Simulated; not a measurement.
# Ru2O4, PBE: a self-consistent calculation at fixed positions

Program: an electronic-structure code (development build), plane waves with its own PAW datasets. The cell is strained, with displaced atoms. It was generated, and needn't be a real material.

## Input

Lengths are in Å, energies in eV and positions fractional. Keys for the starting density, mixing and convergence are left out.

```yaml
crystal:
  lattice:
    - [4.761466, -0.04265, -0.153002]
    - [-0.04265, 4.411027, 0.100356]
    - [-0.105643, 0.069293, 3.048505]
  atoms:
    - { symbol: Ru, position: [0.001595, 0.991023, 0.028286] }
    - { symbol: Ru, position: [0.506508, 0.501796, 0.510894] }
    - { symbol: O, position: [0.283277, 0.307261, 0.009011] }
    - { symbol: O, position: [0.190495, 0.801655, 0.494908] }
    - { symbol: O, position: [0.705721, 0.696969, 0.025497] }
    - { symbol: O, position: [0.793912, 0.199203, 0.51581] }
kpoints:
  mp_grid: { grid: [4, 4, 6], shift: [0.0, 0.0, 0.0] }
magnetization:
  spin_polarized: false
scf:
  occupations: { method: fermi_dirac }
  lower_state_search: "off"
hamiltonian:
  pseudopotentials: { kind: paw }
  xc: pbe
basis:
  ecutwfc: 420
```

## Result

- Free energy: -14022.8472 eV per cell, -2337.1412 eV per atom (its zero depends on the PAW datasets)
- Energy extrapolated to zero smearing: -14022.7743 eV per cell
- Valence electrons: 56
- k-points at the start of the run: 52
- Spin: not polarised

Electrons near each atom are the smooth valence density's integral over a sphere (radii in Å: Ru 1.40, O 0.95). The spheres may overlap, only waves up to 11 Å⁻¹ are summed, and the values aren't ionic charges.

| Atom | Electrons |
|---|---|
| Ru 1 | 16.02 |
| Ru 2 | 15.67 |
| O 3 | 5.71 |
| O 4 | 5.75 |
| O 5 | 5.76 |
| O 6 | 5.70 |

Long-wave Fourier components of the smooth valence density, as the integral over the cell of the density times exp(-iG·r), in electrons:

| h k l | d, Å | Re | Im |
|---|---|---|---|
| 1 0 0 | 4.753 | 0.82 | 0.47 |
| 0 1 0 | 4.407 | -0.28 | 0.83 |
| 1 -1 0 | 3.258 | 22.1 | -0.91 |
| 1 1 0 | 3.206 | 21.5 | 0.21 |
| 0 0 1 | 3.041 | -0.18 | -1.70 |
| 1 0 -1 | 2.642 | 12.3 | 1.11 |
| 0 1 1 | 2.557 | 11.9 | -1.27 |
| 1 0 1 | 2.488 | 11.1 | -2.26 |
| 0 1 -1 | 2.453 | 9.43 | 1.87 |
| 2 0 0 | 2.376 | 2.65 | -1.79 |
| 1 -1 -1 | 2.316 | 12.8 | 2.13 |
| 1 1 -1 | 2.220 | -12.3 | 0.17 |
| 0 2 0 | 2.204 | 2.86 | 0.78 |
| 1 1 1 | 2.193 | -12.4 | 0.34 |

This state isn't known to be the ground state.
